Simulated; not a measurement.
# IrRb2Pb6, PBE: a self-consistent calculation at fixed positions

Program: an electronic-structure code (development build), plane waves with its own PAW datasets. The cell is a known structure type with other elements put in, at an estimated volume. It was generated, and needn't be a real material.

## Input

Lengths are in Å, energies in eV and positions fractional. Keys for the starting density, mixing and convergence are left out.

```yaml
crystal:
  lattice:
    - [3.58424, 6.208085, 0.0]
    - [-3.58424, 6.208085, 0.0]
    - [0.0, 0.0, 5.754542]
  atoms:
    - { symbol: Ir, position: [0.0, 0.0, 0.5] }
    - { symbol: Rb, position: [0.6667, 0.6666, 0.20338] }
    - { symbol: Rb, position: [0.3333, 0.3334, 0.79662] }
    - { symbol: Pb, position: [0.15652, 0.15648, 0.2798] }
    - { symbol: Pb, position: [0.687, 0.15652, 0.2798] }
    - { symbol: Pb, position: [0.15648, 0.687, 0.2798] }
    - { symbol: Pb, position: [0.313, 0.84352, 0.7202] }
    - { symbol: Pb, position: [0.84352, 0.84348, 0.7202] }
    - { symbol: Pb, position: [0.84348, 0.313, 0.7202] }
kpoints:
  mp_grid: { grid: [3, 3, 3], shift: [0.0, 0.0, 0.0] }
magnetization:
  spin_polarized: false
scf:
  occupations: { method: methfessel_paxton, width: 0.0177 }
  lower_state_search: "off"
hamiltonian:
  pseudopotentials: { kind: paw }
  xc: pbe
basis:
  ecutwfc: 420
```

## Result

- Free energy: -89899.6363 eV per cell, -9988.8485 eV per atom (its zero depends on the PAW datasets)
- Energy extrapolated to zero smearing: -89899.6362 eV per cell
- Valence electrons: 119
- k-points at the start of the run: 10
- Spin: not polarised

Electrons near each atom are the smooth valence density's integral over a sphere (radii in Å: Ir 1.40, Rb 1.40, Pb 1.40). The spheres may overlap, only waves up to 11 Å⁻¹ are summed, and the values aren't ionic charges.

| Atom | Electrons |
|---|---|
| Ir 1 | 17.60 |
| Rb 2 | 7.52 |
| Rb 3 | 7.52 |
| Pb 4 | 12.32 |
| Pb 5 | 12.32 |
| Pb 6 | 12.32 |
| Pb 7 | 12.32 |
| Pb 8 | 12.32 |
| Pb 9 | 12.32 |

Long-wave Fourier components of the smooth valence density, as its integral over the cell times exp(-iG·r), in electrons:

| h k l | d, Å | Re | Im |
|---|---|---|---|
| 0 1 0 | 6.208 | 24.7 | 0.00 |
| 1 1 0 | 6.208 | 24.7 | 0.00 |
| 1 0 0 | 6.208 | 24.7 | 0.00 |
| 0 0 1 | 5.755 | -23.3 | 0.00 |
| 0 1 1 | 4.220 | -22.2 | 0.00 |
| 0 1 -1 | 4.220 | -12.3 | 0.00 |
| 1 0 1 | 4.220 | -22.2 | 0.00 |
| 1 0 -1 | 4.220 | -12.3 | 0.00 |
| 1 1 1 | 4.220 | -12.3 | 0.00 |
| 1 1 -1 | 4.220 | -22.2 | 0.00 |
| 1 2 0 | 3.584 | 4.87 | -0.01 |
| 1 -1 0 | 3.584 | 4.87 | -0.01 |
| 2 1 0 | 3.584 | 4.87 | 0.01 |
| 0 2 0 | 3.104 | -16.6 | 0.00 |

This state isn't known to be the ground state.
